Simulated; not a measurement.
# GdSi, a composed functional: a self-consistent calculation at fixed positions

Program: an electronic-structure code (development build), plane waves with its own PAW datasets. The cell is a known structure type with other elements put in, at an estimated volume. It was generated, and needn't be a real material.

## Input

Lengths are in Å, energies in eV and positions fractional. Keys for the starting density, mixing and convergence are left out.

```yaml
crystal:
  lattice:
    - [3.607974, 0.0, 0.0]
    - [0.0, 3.607974, 0.0]
    - [0.0, 0.0, 3.428988]
  atoms:
    - { symbol: Gd, position: [0.0, 0.0, 0.0] }
    - { symbol: Si, position: [0.5, 0.5, 0.5] }
kpoints:
  mp_grid: { grid: [5, 5, 5], shift: [0.5, 0.5, 0.5] }
magnetization:
  spin_polarized: false
scf:
  occupations: { method: fermi_dirac }
  lower_state_search: "off"
hamiltonian:
  pseudopotentials: { kind: paw }
  xc: { exchange: { b88: 0.32, slater: 0.68 }, correlation: lda }
basis:
  ecutwfc: 420
```

## Result

- Free energy: -9842.7550 eV per cell, -4921.3775 eV per atom (its zero depends on the PAW datasets)
- Energy extrapolated to zero smearing: -9842.3627 eV per cell
- Valence electrons: 22
- k-points at the start of the run: 18
- Spin: not polarised

Electrons near each atom are the smooth valence density's integral over a sphere (radii in Å: Gd 1.40, Si 1.40). The spheres may overlap, only waves up to 11 Å⁻¹ are summed, and the values aren't ionic charges.

| Atom | Electrons |
|---|---|
| Gd 1 | 15.94 |
| Si 2 | 3.17 |

Long-wave Fourier components of the smooth valence density, as the integral over the cell of the density times exp(-iG·r), in electrons:

| h k l | d, Å | Re | Im |
|---|---|---|---|
| 0 1 0 | 3.608 | 10.4 | 0.00 |
| 1 0 0 | 3.608 | 10.4 | 0.00 |
| 0 0 1 | 3.429 | 10.1 | 0.00 |
| 1 1 0 | 2.551 | 9.58 | 0.00 |
| 1 -1 0 | 2.551 | 9.58 | 0.00 |
| 0 1 1 | 2.486 | 9.29 | 0.00 |
| 0 1 -1 | 2.486 | 9.29 | 0.00 |
| 1 0 1 | 2.486 | 9.29 | 0.00 |
| 1 0 -1 | 2.486 | 9.29 | 0.00 |
| 1 1 1 | 2.047 | 6.92 | 0.00 |
| 1 1 -1 | 2.047 | 6.92 | 0.00 |
| 1 -1 1 | 2.047 | 6.92 | 0.00 |
| 1 -1 -1 | 2.047 | 6.92 | 0.00 |
| 0 2 0 | 1.804 | 5.43 | 0.00 |

This state isn't known to be the ground state. Spin polarisation was switched off, and a magnetic state may lie much lower.
